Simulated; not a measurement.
# Re2S2Si2, PBE: a self-consistent calculation at fixed positions

Program: an electronic-structure code (development build), plane waves with its own PAW datasets. The cell is disordered. It was generated, and needn't be a real material.

## Input

Lengths are in Å, energies in eV and positions fractional. Keys for the starting density, mixing and convergence are left out.

```yaml
crystal:
  lattice:
    - [4.971349, 0.39786, -0.554235]
    - [0.048015, 4.077922, 0.145635]
    - [-0.644354, 1.007034, 4.469967]
  atoms:
    - { symbol: Re, position: [0.39479, 0.90737, 0.696583] }
    - { symbol: Re, position: [0.052557, 0.092933, 0.066452] }
    - { symbol: S, position: [0.893165, 0.699314, 0.743678] }
    - { symbol: S, position: [0.549144, 0.29789, 0.03201] }
    - { symbol: Si, position: [0.675797, 0.721723, 0.253311] }
    - { symbol: Si, position: [0.135972, 0.501601, 0.445332] }
kpoints:
  mp_grid: { grid: [4, 5, 4], shift: [0.0, 0.5, 0.0] }
magnetization:
  spin_polarized: false
scf:
  occupations: { method: fermi_dirac, width: 0.0225 }
  lower_state_search: "off"
hamiltonian:
  pseudopotentials: { kind: paw }
  xc: pbe
basis:
  ecutwfc: 420
```

## Result

- Free energy: -24807.8190 eV per cell, -4134.6365 eV per atom (its zero depends on the PAW datasets)
- Energy extrapolated to zero smearing: -24807.8146 eV per cell
- Valence electrons: 50
- k-points at the start of the run: 42
- Spin: not polarised

Electrons near each atom are the smooth valence density's integral over a sphere (radii in Å: Re 1.40, S 1.32, Si 1.40). The spheres may overlap, only waves up to 11 Å⁻¹ are summed, and the values aren't ionic charges.

| Atom | Electrons |
|---|---|
| Re 1 | 13.81 |
| Re 2 | 13.70 |
| S 3 | 5.73 |
| S 4 | 5.68 |
| Si 5 | 3.97 |
| Si 6 | 3.91 |

Long-wave Fourier components of the smooth valence density, as its integral over the cell times exp(-iG·r), in electrons:

| h k l | d, Å | Re | Im |
|---|---|---|---|
| 1 0 0 | 4.829 | 1.63 | -6.71 |
| 0 0 1 | 4.328 | 8.06 | 6.18 |
| 0 1 0 | 3.905 | 12.9 | 1.83 |
| 1 0 -1 | 3.739 | 3.19 | 8.86 |
| 0 1 1 | 3.409 | -3.95 | -5.23 |
| 1 1 0 | 3.292 | -0.08 | -11.4 |
| 1 -1 -1 | 2.882 | 6.45 | 9.48 |
| 1 0 1 | 2.875 | 8.72 | -5.84 |
| 1 -1 0 | 2.832 | 0.78 | -2.35 |
| 1 1 1 | 2.697 | 9.71 | -7.11 |
| 0 1 -1 | 2.566 | 9.95 | -9.30 |
| 1 1 -1 | 2.549 | 2.93 | 3.09 |
| 2 0 0 | 2.415 | 7.84 | 2.17 |
| 2 0 -1 | 2.387 | 14.6 | -5.76 |

This state isn't known to be the ground state.
